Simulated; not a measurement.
# Er16Mg15, PBE: a self-consistent calculation at fixed positions

Program: an electronic-structure code (development build), plane waves with its own PAW datasets. The cell is a crystal's, with a point defect. It was generated, and needn't be a real material.

## Input

Lengths are in Å, energies in eV and positions fractional. Keys for the starting density, mixing and convergence are left out.

```yaml
crystal:
  lattice:
    - [14.48699, -0.104577, -0.070176]
    - [-0.052289, 7.407468, 0.114931]
    - [-0.035088, 0.114931, 7.130732]
  atoms:
    - { symbol: Er, position: [0.006771, 0.007913, 0.997206] }
    - { symbol: Er, position: [0.008237, 0.979977, 0.501022] }
    - { symbol: Er, position: [0.007464, 0.484578, 0.988611] }
    - { symbol: Er, position: [0.9932, 0.517684, 0.504185] }
    - { symbol: Er, position: [0.258673, 0.016141, 0.986059] }
    - { symbol: Er, position: [0.250661, 0.977359, 0.519535] }
    - { symbol: Er, position: [0.239795, 0.495622, 0.989784] }
    - { symbol: Er, position: [0.252434, 0.495405, 0.490007] }
    - { symbol: Er, position: [0.496732, 0.99442, 0.998233] }
    - { symbol: Er, position: [0.510115, 0.994128, 0.498477] }
    - { symbol: Er, position: [0.507684, 0.485059, 0.986718] }
    - { symbol: Er, position: [0.501246, 0.500151, 0.473134] }
    - { symbol: Er, position: [0.74247, 0.98779, 0.00328] }
    - { symbol: Er, position: [0.755793, 0.968812, 0.503177] }
    - { symbol: Er, position: [0.762684, 0.522125, 0.981451] }
    - { symbol: Er, position: [0.738089, 0.497244, 0.515452] }
    - { symbol: Mg, position: [0.119415, 0.239997, 0.258178] }
    - { symbol: Mg, position: [0.133772, 0.22556, 0.756334] }
    - { symbol: Mg, position: [0.13137, 0.726911, 0.265403] }
    - { symbol: Mg, position: [0.123732, 0.749561, 0.757861] }
    - { symbol: Mg, position: [0.363843, 0.242131, 0.208417] }
    - { symbol: Mg, position: [0.370294, 0.241226, 0.770508] }
    - { symbol: Mg, position: [0.378428, 0.721083, 0.274129] }
    - { symbol: Mg, position: [0.373919, 0.758196, 0.736853] }
    - { symbol: Mg, position: [0.629128, 0.250156, 0.251898] }
    - { symbol: Mg, position: [0.632842, 0.259307, 0.74613] }
    - { symbol: Mg, position: [0.628576, 0.738766, 0.257734] }
    - { symbol: Mg, position: [0.864131, 0.238945, 0.265785] }
    - { symbol: Mg, position: [0.87278, 0.233916, 0.754338] }
    - { symbol: Mg, position: [0.874468, 0.774141, 0.238277] }
    - { symbol: Mg, position: [0.869442, 0.755761, 0.752187] }
kpoints:
  mp_grid: { grid: [2, 3, 3], shift: [0.0, 0.5, 0.0] }
magnetization:
  spin_polarized: false
scf:
  occupations: { method: cold, width: 0.2318 }
  lower_state_search: "off"
hamiltonian:
  pseudopotentials: { kind: paw }
  xc: pbe
basis:
  ecutwfc: 420
```

## Result

- Free energy: -222225.0629 eV per cell, -7168.5504 eV per atom (its zero depends on the PAW datasets)
- Energy extrapolated to zero smearing: -222225.0774 eV per cell
- Valence electrons: 502
- k-points at the start of the run: 10
- Spin: not polarised

Electrons near each atom are the smooth valence density's integral over a sphere (radii in Å: Er 1.40, Mg 1.40). The spheres may overlap, only waves up to 11 Å⁻¹ are summed, and the values aren't ionic charges.

| Atom | Electrons |
|---|---|
| Er 1 | 20.07 |
| Er 2 | 20.09 |
| Er 3 | 20.06 |
| Er 4 | 20.04 |
| Er 5 | 20.14 |
| Er 6 | 20.09 |
| Er 7 | 20.09 |
| Er 8 | 20.08 |
| Er 9 | 20.05 |
| Er 10 | 20.01 |
| Er 11 | 20.03 |
| Er 12 | 20.08 |
| Er 13 | 20.07 |
| Er 14 | 20.08 |
| Er 15 | 20.06 |
| Er 16 | 20.08 |
| Mg 17 | 9.07 |
| Mg 18 | 9.13 |
| Mg 19 | 9.08 |
| Mg 20 | 9.13 |
| Mg 21 | 9.10 |
| Mg 22 | 9.12 |
| Mg 23 | 9.09 |
| Mg 24 | 9.09 |
| Mg 25 | 9.07 |
| Mg 26 | 9.11 |
| Mg 27 | 9.13 |
| Mg 28 | 9.01 |
| Mg 29 | 9.05 |
| Mg 30 | 9.10 |
| Mg 31 | 9.16 |

Long-wave Fourier components of the smooth valence density, as its integral over the cell times exp(-iG·r), in electrons:

| h k l | d, Å | Re | Im |
|---|---|---|---|
| 1 0 0 | 14.485 | 6.64 | -6.44 |
| 0 1 0 | 7.404 | 2.09 | -0.41 |
| 2 0 0 | 7.243 | -6.33 | 1.39 |
| 0 0 1 | 7.128 | 0.43 | 0.52 |
| 1 -1 0 | 6.631 | 3.08 | -9.06 |
| 1 1 0 | 6.556 | -0.47 | 7.47 |
| 1 0 -1 | 6.420 | -5.82 | -14.0 |
| 1 0 1 | 6.372 | 8.14 | 6.42 |
| 0 1 1 | 5.218 | 9.43 | -13.7 |
| 2 -1 0 | 5.214 | 9.18 | 6.34 |
| 2 1 0 | 5.141 | -9.37 | 1.72 |
| 2 0 -1 | 5.104 | 9.26 | 10.2 |
| 2 0 1 | 5.056 | -8.78 | -4.48 |
| 0 1 -1 | 5.056 | -6.68 | -20.7 |

This state isn't known to be the ground state.
